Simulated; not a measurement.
# Sb2K4Be, a composed functional: a self-consistent calculation at fixed positions

Program: an electronic-structure code (development build), plane waves with its own PAW datasets. The cell is a known structure type with other elements put in, then strained and with its atoms displaced. It was generated, and needn't be a real material.

## Input

Lengths are in Å, energies in eV and positions fractional. Keys for the starting density, mixing and convergence are left out.

```yaml
crystal:
  lattice:
    - [5.920851, 0.056907, -0.18027]
    - [-2.911143, 4.897076, -0.075279]
    - [-0.30311, -3.570029, 8.527867]
  atoms:
    - { symbol: Sb, position: [0.07628, 0.136303, 0.240529] }
    - { symbol: Sb, position: [0.932515, 0.833481, 0.773797] }
    - { symbol: K, position: [0.386744, 0.775285, 0.147814] }
    - { symbol: K, position: [0.628109, 0.244352, 0.869402] }
    - { symbol: K, position: [0.223839, 0.406247, 0.637792] }
    - { symbol: K, position: [0.835247, 0.609594, 0.370021] }
    - { symbol: Be, position: [0.972881, 0.964062, 5.3e-05] }
kpoints:
  mp_grid: { grid: [4, 4, 2], shift: [0.5, 0.5, 0.0] }
magnetization:
  spin_polarized: false
scf:
  occupations: { method: fermi_dirac }
  lower_state_search: "off"
hamiltonian:
  pseudopotentials: { kind: paw }
  xc: { exchange: r2scan, correlation: pbesol }
basis:
  ecutwfc: 500
```

## Result

- Free energy: -19296.1870 eV per cell, -2756.5981 eV per atom (its zero depends on the PAW datasets)
- Energy extrapolated to zero smearing: -19296.1869 eV per cell
- Valence electrons: 68
- k-points at the start of the run: 16
- Spin: not polarised

Electrons near each atom are the smooth valence density's integral over a sphere (radii in Å: Sb 1.40, K 1.40, Be 1.31). The spheres may overlap, only waves up to 11 Å⁻¹ are summed, and the values aren't ionic charges.

| Atom | Electrons |
|---|---|
| Sb 1 | 13.41 |
| Sb 2 | 13.46 |
| K 3 | 7.85 |
| K 4 | 7.85 |
| K 5 | 7.85 |
| K 6 | 7.86 |
| Be 7 | 2.69 |

Long-wave Fourier components of the smooth valence density, as its integral over the cell times exp(-iG·r), in electrons:

| h k l | d, Å | Re | Im |
|---|---|---|---|
| 0 0 1 | 8.392 | 4.21 | -0.44 |
| 1 -1 0 | 4.950 | 16.3 | -3.41 |
| 1 0 0 | 4.918 | 18.1 | -0.78 |
| 0 1 -1 | 4.887 | 14.1 | 3.33 |
| 1 0 -1 | 4.881 | 2.46 | 2.45 |
| 1 -1 1 | 4.642 | 2.88 | -0.41 |
| 0 1 0 | 4.479 | 5.38 | 1.98 |
| 0 0 2 | 4.196 | -24.9 | 2.34 |
| 0 1 -2 | 4.006 | -11.7 | -2.02 |
| 1 -1 -1 | 3.965 | -13.3 | -0.97 |
| 1 0 1 | 3.804 | -12.7 | 0.66 |
| 1 0 -2 | 3.753 | 4.38 | -1.77 |
| 1 -1 2 | 3.526 | 5.08 | 0.41 |
| 0 1 1 | 3.406 | 6.15 | -2.45 |

This state isn't known to be the ground state.
